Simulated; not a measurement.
# TlRu3, a composed functional: a self-consistent calculation at fixed positions

Program: an electronic-structure code (development build), plane waves with its own PAW datasets. The cell is a known structure type with other elements put in, at an estimated volume. It was generated, and needn't be a real material.

## Input

Lengths are in Å, energies in eV and positions fractional. Keys for the starting density, mixing and convergence are left out.

```yaml
crystal:
  lattice:
    - [0.0, 4.139832, 0.0]
    - [4.139832, 0.0, 0.0]
    - [2.069916, 2.069916, -3.742923]
  atoms:
    - { symbol: Tl, position: [0.0, 0.0, 0.0] }
    - { symbol: Ru, position: [0.75, 0.25, 0.5] }
    - { symbol: Ru, position: [0.25, 0.75, 0.5] }
    - { symbol: Ru, position: [0.5, 0.5, 0.0] }
kpoints:
  mp_grid: { grid: [5, 5, 5], shift: [0.0, 0.0, 0.0] }
magnetization:
  spin_polarized: false
scf:
  occupations: { method: tetrahedron }
  lower_state_search: "off"
hamiltonian:
  pseudopotentials: { kind: paw }
  xc: { exchange: r2scan, correlation: pbe }
basis:
  ecutwfc: 500
```

## Result

- Free energy: -29124.7079 eV per cell, -7281.1770 eV per atom (its zero depends on the PAW datasets)
- Valence electrons: 61
- k-points at the start of the run: 18
- Spin: not polarised

Electrons near each atom are the smooth valence density's integral over a sphere (radii in Å: Tl 1.40, Ru 1.40). The spheres may overlap, only waves up to 11 Å⁻¹ are summed, and the values aren't ionic charges.

| Atom | Electrons |
|---|---|
| Tl 1 | 11.62 |
| Ru 2 | 15.12 |
| Ru 3 | 15.12 |
| Ru 4 | 15.07 |

Long-wave Fourier components of the smooth valence density, as its integral over the cell times exp(-iG·r), in electrons:

| h k l | d, Å | Re | Im |
|---|---|---|---|
| 0 0 1 | 3.743 | -3.00 | 0.00 |
| 0 1 0 | 3.623 | -2.94 | 0.00 |
| 0 1 1 | 3.623 | -2.94 | 0.00 |
| 1 0 0 | 3.623 | -2.94 | 0.00 |
| 1 0 1 | 3.623 | -2.94 | 0.00 |
| 1 1 1 | 2.927 | -2.72 | 0.00 |
| 1 -1 0 | 2.927 | -2.72 | 0.00 |
| 1 1 0 | 2.306 | 26.3 | 0.00 |
| 1 1 2 | 2.306 | 26.3 | 0.00 |
| 1 -1 1 | 2.306 | 26.3 | 0.00 |
| 1 -1 -1 | 2.306 | 26.3 | 0.00 |
| 0 1 2 | 2.137 | -2.05 | 0.00 |
| 0 1 -1 | 2.137 | -2.05 | 0.00 |
| 1 0 2 | 2.137 | -2.05 | 0.00 |

This state isn't known to be the ground state.
